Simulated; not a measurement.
# Sr2FeTeO6, r2SCAN with spin-orbit coupling: a self-consistent calculation at fixed positions

Program: an electronic-structure code (development build), plane waves with its own PAW datasets. The cell is a known structure type with other elements put in, then strained and with its atoms displaced. It was generated, and needn't be a real material.

## Input

Lengths are in Å, energies in eV and positions fractional. Keys for the starting density, mixing and convergence are left out.

```yaml
crystal:
  lattice:
    - [0.026808, 4.011634, 4.013841]
    - [4.012415, 0.021083, 4.019567]
    - [3.986082, 3.991027, 0.047416]
  atoms:
    - { symbol: Sr, position: [0.237278, 0.241133, 0.253696] }
    - { symbol: Sr, position: [0.72772, 0.768409, 0.760721] }
    - { symbol: Fe, position: [0.995635, 0.005652, 0.00442] }
    - { symbol: Te, position: [0.508952, 0.505007, 0.475717] }
    - { symbol: O, position: [0.719945, 0.284033, 0.265168] }
    - { symbol: O, position: [0.244857, 0.731366, 0.307516] }
    - { symbol: O, position: [0.256379, 0.727712, 0.724382] }
    - { symbol: O, position: [0.738063, 0.255005, 0.710996] }
    - { symbol: O, position: [0.242376, 0.297427, 0.759833] }
    - { symbol: O, position: [0.738397, 0.73894, 0.255705] }
kpoints:
  mp_grid: { grid: [4, 4, 4], shift: [0.0, 0.0, 0.0] }
magnetization:
  noncollinear: true
  spin_orbit: true
scf:
  occupations: { method: fermi_dirac, width: 0.0568 }
hamiltonian:
  pseudopotentials: { kind: paw_fr }
  xc: r2scan
basis:
  ecutwfc: 500
```

## Result

- Free energy: -21982.7349 eV per cell, -2198.2735 eV per atom (its zero depends on the PAW datasets)
- Energy extrapolated to zero smearing: -21982.7349 eV per cell
- Valence electrons: 88
- k-points at the start of the run: 36
- Spin: spinor wavefunctions, with every site's spin moment under 0.01 μB

Electrons near each atom are the smooth valence density's integral over a sphere (radii in Å: Sr 1.40, Fe 1.40, Te 1.40, O 0.95). The spheres may overlap, only waves up to 11 Å⁻¹ are summed, and the values aren't ionic charges.

| Atom | Electrons |
|---|---|
| Sr 1 | 8.00 |
| Sr 2 | 7.99 |
| Fe 3 | 15.31 |
| Te 4 | 16.60 |
| O 5 | 5.96 |
| O 6 | 5.92 |
| O 7 | 5.81 |
| O 8 | 5.83 |
| O 9 | 5.80 |
| O 10 | 5.84 |

Long-wave Fourier components of the smooth valence density, as its integral over the cell times exp(-iG·r), in electrons:

| h k l | d, Å | Re | Im |
|---|---|---|---|
| 1 1 1 | 4.644 | -6.58 | -1.26 |
| 0 1 0 | 4.611 | -2.02 | 0.13 |
| 1 0 0 | 4.602 | -0.45 | 0.80 |
| 0 0 1 | 4.571 | -2.51 | -1.94 |
| 1 1 0 | 3.993 | 22.3 | -0.12 |
| 1 0 1 | 3.991 | 22.6 | 1.55 |
| 0 1 1 | 3.986 | 22.1 | -0.34 |
| 1 2 1 | 2.840 | 20.7 | 1.74 |
| 2 1 1 | 2.837 | 19.9 | 2.05 |
| 1 1 2 | 2.820 | 20.6 | -0.93 |
| 1 -1 0 | 2.820 | 19.4 | 2.12 |
| 0 1 -1 | 2.808 | 19.9 | -2.42 |
| 1 0 -1 | 2.802 | 18.9 | -0.28 |
| 2 2 1 | 2.423 | 2.91 | -1.12 |

A later search on this cell and these settings reached a state 198 meV per atom lower, so the state above isn't the ground state.
